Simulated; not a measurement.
# Pr4Sr4O2, r2SCAN: a self-consistent calculation at fixed positions

Program: an electronic-structure code (development build), plane waves with its own PAW datasets. The cell is a known structure type with other elements put in, at an estimated volume. It was generated, and needn't be a real material.

## Input

Lengths are in Å, energies in eV and positions fractional. Keys for the starting density, mixing and convergence are left out.

```yaml
crystal:
  lattice:
    - [0.0, 0.0, 6.033286]
    - [6.906858, 0.0, 0.0]
    - [3.453429, 6.035802, -3.016643]
  atoms:
    - { symbol: Pr, position: [0.84922, 0.29914, 0.69844] }
    - { symbol: Pr, position: [0.15078, 0.70086, 0.30156] }
    - { symbol: Pr, position: [0.65078, 0.99758, 0.30156] }
    - { symbol: Pr, position: [0.34922, 0.00242, 0.69844] }
    - { symbol: Sr, position: [0.59013, 0.58214, 0.18026] }
    - { symbol: Sr, position: [0.40987, 0.41786, 0.81974] }
    - { symbol: Sr, position: [0.90987, 0.7624, 0.81974] }
    - { symbol: Sr, position: [0.09013, 0.2376, 0.18026] }
    - { symbol: O, position: [0.25, 0.5, 0.0] }
    - { symbol: O, position: [0.75, 0.5, 0.0] }
kpoints:
  mp_grid: { grid: [4, 3, 3], shift: [0.5, 0.0, 0.5] }
magnetization:
  spin_polarized: false
scf:
  occupations: { method: fermi_dirac, width: 0.016 }
  lower_state_search: standard
hamiltonian:
  pseudopotentials: { kind: paw }
  xc: r2scan
basis:
  ecutwfc: 500
```

## Result

- Free energy: -43143.3219 eV per cell, -4314.3322 eV per atom (its zero depends on the PAW datasets)
- Energy extrapolated to zero smearing: -43143.2913 eV per cell
- Valence electrons: 104
- k-points at the start of the run: 12
- Spin: not polarised

Electrons near each atom are the smooth valence density's integral over a sphere (radii in Å: Pr 1.40, Sr 1.40, O 0.95). The spheres may overlap, only waves up to 11 Å⁻¹ are summed, and the values aren't ionic charges.

| Atom | Electrons |
|---|---|
| Pr 1 | 10.51 |
| Pr 2 | 10.51 |
| Pr 3 | 10.51 |
| Pr 4 | 10.51 |
| Sr 5 | 8.43 |
| Sr 6 | 8.43 |
| Sr 7 | 8.43 |
| Sr 8 | 8.43 |
| O 9 | 5.80 |
| O 10 | 5.80 |

Long-wave Fourier components of the smooth valence density, as its integral over the cell times exp(-iG·r), in electrons:

| h k l | d, Å | Re | Im |
|---|---|---|---|
| 0 0 1 | 6.036 | 11.5 | 0.00 |
| 0 1 0 | 5.995 | -9.52 | 0.00 |
| 0 1 1 | 5.995 | -9.52 | 0.00 |
| 1 1 1 | 3.630 | 3.21 | 0.00 |
| 1 1 -1 | 3.630 | -3.21 | 0.00 |
| 1 -1 0 | 3.630 | -3.21 | 0.00 |
| 1 -1 -2 | 3.630 | 3.21 | 0.00 |
| 0 1 2 | 3.477 | -23.8 | 0.00 |
| 0 1 -1 | 3.477 | -23.8 | 0.00 |
| 0 2 1 | 3.453 | -9.28 | 0.00 |
| 0 0 2 | 3.018 | -19.9 | 0.00 |
| 2 0 -1 | 3.017 | 31.5 | 0.00 |
| 0 2 0 | 2.998 | 6.90 | 0.00 |
| 0 2 2 | 2.998 | 6.90 | 0.00 |

This state isn't known to be the ground state.
